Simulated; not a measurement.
# GaCl, r2SCAN: a self-consistent calculation at fixed positions

Program: an electronic-structure code (development build), plane waves with its own PAW datasets. The cell is a known structure type with other elements put in, at an estimated volume. It was generated, and needn't be a real material.

## Input

Lengths are in Å, energies in eV and positions fractional. Keys for the starting density, mixing and convergence are left out.

```yaml
crystal:
  lattice:
    - [3.543832, 0.0, 0.0]
    - [0.0, 3.543832, 0.0]
    - [0.0, 0.0, 3.543832]
  atoms:
    - { symbol: Ga, position: [0.0, 0.0, 0.0] }
    - { symbol: Cl, position: [0.5, 0.5, 0.5] }
kpoints:
  mp_grid: { grid: [5, 5, 5], shift: [0.0, 0.0, 0.0] }
magnetization:
  spin_polarized: false
scf:
  occupations: { method: fermi_dirac }
  lower_state_search: "off"
hamiltonian:
  pseudopotentials: { kind: paw }
  xc: r2scan
basis:
  ecutwfc: 500
```

## Result

- Free energy: -4875.0558 eV per cell, -2437.5279 eV per atom (its zero depends on the PAW datasets)
- Energy extrapolated to zero smearing: -4875.0558 eV per cell
- Valence electrons: 20
- k-points at the start of the run: 10
- Spin: not polarised

Electrons near each atom are the smooth valence density's integral over a sphere (radii in Å: Ga 1.40, Cl 1.28). The spheres may overlap, only waves up to 11 Å⁻¹ are summed, and the values aren't ionic charges.

| Atom | Electrons |
|---|---|
| Ga 1 | 11.54 |
| Cl 2 | 6.22 |

Long-wave Fourier components of the smooth valence density, as the integral over the cell of the density times exp(-iG·r), in electrons:

| h k l | d, Å | Re | Im |
|---|---|---|---|
| 0 0 1 | 3.544 | 5.44 | 0.00 |
| 0 1 0 | 3.544 | 5.44 | 0.00 |
| 1 0 0 | 3.544 | 5.44 | 0.00 |
| 0 1 1 | 2.506 | 10.7 | 0.00 |
| 0 1 -1 | 2.506 | 10.7 | 0.00 |
| 1 0 1 | 2.506 | 10.7 | 0.00 |
| 1 0 -1 | 2.506 | 10.7 | 0.00 |
| 1 1 0 | 2.506 | 10.7 | 0.00 |
| 1 -1 0 | 2.506 | 10.7 | 0.00 |
| 1 1 1 | 2.046 | 5.68 | 0.00 |
| 1 1 -1 | 2.046 | 5.68 | 0.00 |
| 1 -1 1 | 2.046 | 5.68 | 0.00 |
| 1 -1 -1 | 2.046 | 5.68 | 0.00 |
| 0 0 2 | 1.772 | 7.12 | 0.00 |

This state isn't known to be the ground state.
